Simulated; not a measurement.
# Fe2SiGa, PBE: a self-consistent calculation at fixed positions

Program: an electronic-structure code (development build), plane waves with its own PAW datasets. The cell is disordered. It was generated, and needn't be a real material.

## Input

Lengths are in Å, energies in eV and positions fractional. Keys for the starting density, mixing and convergence are left out.

```yaml
crystal:
  lattice:
    - [3.718443, -0.126071, -0.296207]
    - [-0.241402, 4.302182, -0.208153]
    - [0.356095, 0.138103, 3.532425]
  atoms:
    - { symbol: Fe, position: [0.319978, 0.401754, 0.346189] }
    - { symbol: Fe, position: [0.816775, 0.461732, 0.833891] }
    - { symbol: Si, position: [0.956123, 0.918701, 0.226939] }
    - { symbol: Ga, position: [0.385951, 0.900974, 0.711258] }
kpoints:
  mp_grid: { grid: [5, 4, 5], shift: [0.5, 0.0, 0.5] }
magnetization:
  spin_polarized: false
scf:
  occupations: { method: gaussian, width: 0.0323 }
  lower_state_search: "off"
hamiltonian:
  pseudopotentials: { kind: paw }
  xc: pbe
basis:
  ecutwfc: 420
```

## Result

- Free energy: -13377.6896 eV per cell, -3344.4224 eV per atom (its zero depends on the PAW datasets)
- Energy extrapolated to zero smearing: -13377.6865 eV per cell
- Valence electrons: 49
- k-points at the start of the run: 51
- Spin: not polarised

Electrons near each atom are the smooth valence density's integral over a sphere (radii in Å: Fe 1.40, Si 1.40, Ga 1.40). The spheres may overlap, only waves up to 11 Å⁻¹ are summed, and the values aren't ionic charges.

| Atom | Electrons |
|---|---|
| Fe 1 | 15.71 |
| Fe 2 | 15.63 |
| Si 3 | 3.45 |
| Ga 4 | 12.36 |

Long-wave Fourier components of the smooth valence density, as its integral over the cell times exp(-iG·r), in electrons:

| h k l | d, Å | Re | Im |
|---|---|---|---|
| 0 1 0 | 4.298 | -13.5 | -3.72 |
| 1 0 0 | 3.718 | -6.15 | -6.08 |
| 0 0 1 | 3.552 | -2.97 | 8.53 |
| 1 -1 0 | 2.939 | -5.01 | -4.52 |
| 0 1 -1 | 2.756 | 5.61 | -3.12 |
| 0 1 1 | 2.720 | -9.32 | 5.44 |
| 1 1 0 | 2.700 | -5.30 | -7.83 |
| 1 0 1 | 2.592 | -4.23 | 12.1 |
| 1 0 -1 | 2.545 | 16.6 | 10.8 |
| 1 -1 1 | 2.291 | 5.21 | -25.7 |
| 1 -1 -1 | 2.238 | -16.3 | 12.9 |
| 1 1 1 | 2.155 | 22.3 | -9.50 |
| 0 2 0 | 2.149 | 13.2 | 19.5 |
| 1 1 -1 | 2.144 | -21.3 | -5.88 |

This state isn't known to be the ground state.
